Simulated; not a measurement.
# B5Rh3Eu2, PBE: a self-consistent calculation at fixed positions

Program: an electronic-structure code (development build), plane waves with its own PAW datasets. The cell is a known structure type with other elements put in, at an estimated volume. It was generated, and needn't be a real material.

## Input

Lengths are in Å, energies in eV and positions fractional. Keys for the starting density, mixing and convergence are left out.

```yaml
crystal:
  lattice:
    - [0.0, 4.25835839, 0.0]
    - [0.59695513, -2.12917919, 5.43735187]
    - [6.96327458, -2.12917919, 0.0]
  atoms:
    - { symbol: B, position: [0.39, 0.99, 0.29] }
    - { symbol: B, position: [0.11, 0.01, 0.71] }
    - { symbol: B, position: [0.487, 0.0, 0.894] }
    - { symbol: B, position: [0.593, 0.0, 0.106] }
    - { symbol: B, position: [0.69, 0.5, 0.5] }
    - { symbol: Rh, position: [0.8694, 0.8659, 0.4025] }
    - { symbol: Rh, position: [0.601, 0.1341, 0.5975] }
    - { symbol: Rh, position: [0.0, 0.0, 0.0] }
    - { symbol: Eu, position: [0.0541, 0.4424, 0.2398] }
    - { symbol: Eu, position: [0.3719, 0.5576, 0.7602] }
kpoints:
  mp_grid: { grid: [5, 4, 3], shift: [0.5, 0.5, 0.5] }
magnetization:
  spin_polarized: true
scf:
  occupations: { method: fermi_dirac }
hamiltonian:
  pseudopotentials: { kind: paw }
  xc: pbe
basis:
  ecutwfc: 420
```

## Result

- Free energy: -37523.7204 eV per cell, -3752.3720 eV per atom (its zero depends on the PAW datasets)
- Energy extrapolated to zero smearing: -37523.5979 eV per cell
- Valence electrons: 100
- k-points at the start of the run: 30
- Spin: collinear
- Total spin moment of the cell: about 13.8 μB

Electrons near each atom are the smooth valence density's integral over a sphere (radii in Å: B 1.15, Rh 1.40, Eu 1.40). The spheres may overlap, only waves up to 11 Å⁻¹ are summed, and the values aren't ionic charges. The spin moments are the program's own, from other spheres that don't overlap.

| Atom | Electrons | Spin moment, μB |
|---|---|---|
| B 1 | 2.73 | -0.01 |
| B 2 | 2.73 | -0.01 |
| B 3 | 3.39 | -0.01 |
| B 4 | 3.39 | -0.01 |
| B 5 | 2.79 | 0.02 |
| Rh 6 | 16.36 | -0.01 |
| Rh 7 | 16.36 | -0.01 |
| Rh 8 | 16.48 | -0.04 |
| Eu 9 | 14.77 | 6.63 |
| Eu 10 | 14.77 | 6.63 |

Long-wave Fourier components of the smooth valence density, as its integral over the cell times exp(-iG·r), in electrons:

| h k l | d, Å | Re | Im |
|---|---|---|---|
| 0 0 1 | 6.922 | -7.83 | 0.00 |
| 0 1 0 | 5.437 | 15.4 | 0.00 |
| 0 1 1 | 4.522 | 4.89 | 0.00 |
| 0 1 -1 | 4.066 | -1.24 | 0.00 |
| 1 0 0 | 3.853 | 9.94 | 4.82 |
| 1 -1 -1 | 3.853 | 9.94 | 4.82 |
| 1 0 -1 | 3.772 | 5.83 | 12.2 |
| 1 -1 0 | 3.772 | 5.82 | 12.2 |
| 0 0 2 | 3.461 | -2.04 | 0.00 |
| 0 1 2 | 3.076 | 14.8 | 0.00 |
| 1 0 1 | 3.068 | 15.9 | -36.3 |
| 1 -1 -2 | 3.068 | 15.9 | -36.3 |
| 1 0 -2 | 2.950 | 6.68 | 6.12 |
| 1 -1 1 | 2.950 | 6.68 | 6.12 |

This state isn't known to be the ground state.
